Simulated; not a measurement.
# CuN2Cr, HSE06: a self-consistent calculation at fixed positions

Program: an electronic-structure code (development build), plane waves with its own PAW datasets. The cell is a known structure type with other elements put in, at an estimated volume. It was generated, and needn't be a real material.

## Input

Lengths are in Å, energies in eV and positions fractional. Keys for the starting density, mixing and convergence are left out.

```yaml
crystal:
  lattice:
    - [2.96812452, 0.0, 0.0]
    - [-1.48406226, 2.57047163, 0.0]
    - [0.0, -1.71364447, 5.68988719]
  atoms:
    - { symbol: Cu, position: [0.0, 0.0, 0.0], spin: 1.0 }
    - { symbol: "N", position: [0.10792, 0.21584, 0.32376], spin: 0.0 }
    - { symbol: "N", position: [0.89208, 0.78416, 0.67624], spin: 0.0 }
    - { symbol: Cr, position: [0.5, 0.0, 0.5], spin: 3.0 }
kpoints:
  mp_grid: { grid: [7, 7, 3], shift: [0, 0, 0] }
magnetization:
  spin_polarized: true
scf:
  occupations: { method: fermi_dirac }
hamiltonian:
  pseudopotentials: { kind: paw }
  xc: hse06
basis:
  ecutwfc: 420
```

## Result

- Free energy: -10767.2742 eV per cell, -2691.8186 eV per atom (its zero depends on the PAW datasets)
- Energy extrapolated to zero smearing: -10767.2625 eV per cell
- Valence electrons: 43
- k-points at the start of the run: 44
- Spin: collinear
- Total spin moment of the cell: about 1.0 μB

Electrons near each atom are the smooth valence density's integral over a sphere (radii in Å: Cu 1.40, N 1.02, Cr 1.40). The spheres may overlap, only waves up to 11 Å⁻¹ are summed, and the values aren't ionic charges. The spin moments are the program's own, from other spheres that don't overlap.

| Atom | Electrons | Spin moment, μB |
|---|---|---|
| Cu 1 | 18.98 | -0.36 |
| N 2 | 4.98 | -0.40 |
| N 3 | 4.98 | -0.40 |
| Cr 4 | 14.30 | 1.94 |

Long-wave Fourier components of the smooth valence density, as its integral over the cell times exp(-iG·r), in electrons:

| h k l | d, Å | Re | Im |
|---|---|---|---|
| 0 0 1 | 5.690 | 1.14 | 0.00 |
| 0 0 2 | 2.845 | 19.1 | 0.00 |
| 0 1 -1 | 2.542 | 9.70 | 0.00 |
| 1 0 0 | 2.542 | 9.70 | 0.00 |
| 1 -1 0 | 2.542 | 9.70 | 0.00 |
| 0 1 0 | 2.461 | 22.3 | 0.00 |
| 1 0 -1 | 2.461 | 22.3 | 0.00 |
| 1 -1 1 | 2.461 | 22.3 | 0.00 |
| 0 1 -2 | 2.202 | 15.1 | 0.00 |
| 1 0 1 | 2.202 | 15.1 | 0.00 |
| 1 -1 -1 | 2.202 | 15.1 | 0.00 |
| 0 1 1 | 2.054 | 0.80 | 0.00 |
| 1 0 -2 | 2.054 | 0.73 | 0.00 |
| 1 -1 2 | 2.054 | 0.73 | 0.00 |

This state isn't known to be the ground state. A hybrid can settle in a wrong state on a partly filled d or f shell, so these values are doubtful.
